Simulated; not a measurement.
# S7NdNi2In, a composed functional: a self-consistent calculation at fixed positions

Program: an electronic-structure code (development build), plane waves with its own PAW datasets. The cell is disordered. It was generated, and needn't be a real material.

## Input

Lengths are in Å, energies in eV and positions fractional. Keys for the starting density, mixing and convergence are left out.

```yaml
crystal:
  lattice:
    - [5.675344, -0.95967, 0.144296]
    - [-0.694814, 7.346518, -0.696595]
    - [-0.049695, -1.979305, 6.257787]
  atoms:
    - { symbol: S, position: [0.956485, 0.499433, 0.687147] }
    - { symbol: S, position: [0.76676, 0.110697, 0.494797] }
    - { symbol: S, position: [0.985942, 0.751338, 0.381155] }
    - { symbol: S, position: [0.703229, 0.357074, 0.333705] }
    - { symbol: Nd, position: [0.463758, 0.721617, 0.580365] }
    - { symbol: Ni, position: [0.684801, 0.316499, 0.922049] }
    - { symbol: Ni, position: [0.343501, 0.007163, 0.262296] }
    - { symbol: In, position: [0.187867, 0.118404, 0.739729] }
    - { symbol: S, position: [0.698483, 0.788461, 0.123837] }
    - { symbol: S, position: [0.984752, 0.127559, 0.144431] }
    - { symbol: S, position: [0.289187, 0.543742, 0.961636] }
kpoints:
  mp_grid: { grid: [3, 3, 3], shift: [0.0, 0.5, 0.5] }
magnetization:
  spin_polarized: false
scf:
  occupations: { method: fermi_dirac }
  lower_state_search: "off"
hamiltonian:
  pseudopotentials: { kind: paw }
  xc: { exchange: slater, correlation: lyp }
basis:
  ecutwfc: 420
```

## Result

- Free energy: -29925.3429 eV per cell, -2720.4857 eV per atom (its zero depends on the PAW datasets)
- Energy extrapolated to zero smearing: -29924.8675 eV per cell
- Valence electrons: 105
- k-points at the start of the run: 14
- Spin: not polarised

Electrons near each atom are the smooth valence density's integral over a sphere (radii in Å: S 1.32, Nd 1.40, Ni 1.38, In 1.40). The spheres may overlap, only waves up to 11 Å⁻¹ are summed, and the values aren't ionic charges.

| Atom | Electrons |
|---|---|
| S 1 | 5.04 |
| S 2 | 5.10 |
| S 3 | 5.05 |
| S 4 | 5.08 |
| Nd 5 | 11.34 |
| Ni 6 | 17.05 |
| Ni 7 | 17.04 |
| In 8 | 11.31 |
| S 9 | 4.99 |
| S 10 | 5.02 |
| S 11 | 5.00 |

Long-wave Fourier components of the smooth valence density, as its integral over the cell times exp(-iG·r), in electrons:

| h k l | d, Å | Re | Im |
|---|---|---|---|
| 0 1 0 | 6.607 | 11.8 | -12.0 |
| 0 0 1 | 6.045 | 1.43 | -1.62 |
| 0 1 -1 | 5.678 | -16.7 | 0.69 |
| 1 0 0 | 5.556 | -11.5 | 0.06 |
| 1 -1 0 | 4.912 | -12.7 | -15.3 |
| 1 -1 1 | 4.393 | -10.2 | -2.39 |
| 1 0 -1 | 4.171 | 2.58 | 4.32 |
| 1 0 1 | 4.015 | -4.54 | 13.0 |
| 1 1 0 | 3.802 | 9.26 | -23.8 |
| 0 1 1 | 3.793 | 0.84 | -32.5 |
| 1 1 -1 | 3.651 | 10.1 | -4.09 |
| 0 2 -1 | 3.525 | -6.91 | 24.7 |
| 1 -1 -1 | 3.415 | 6.79 | -13.2 |
| 1 -2 1 | 3.382 | -1.22 | 19.9 |

This state isn't known to be the ground state.
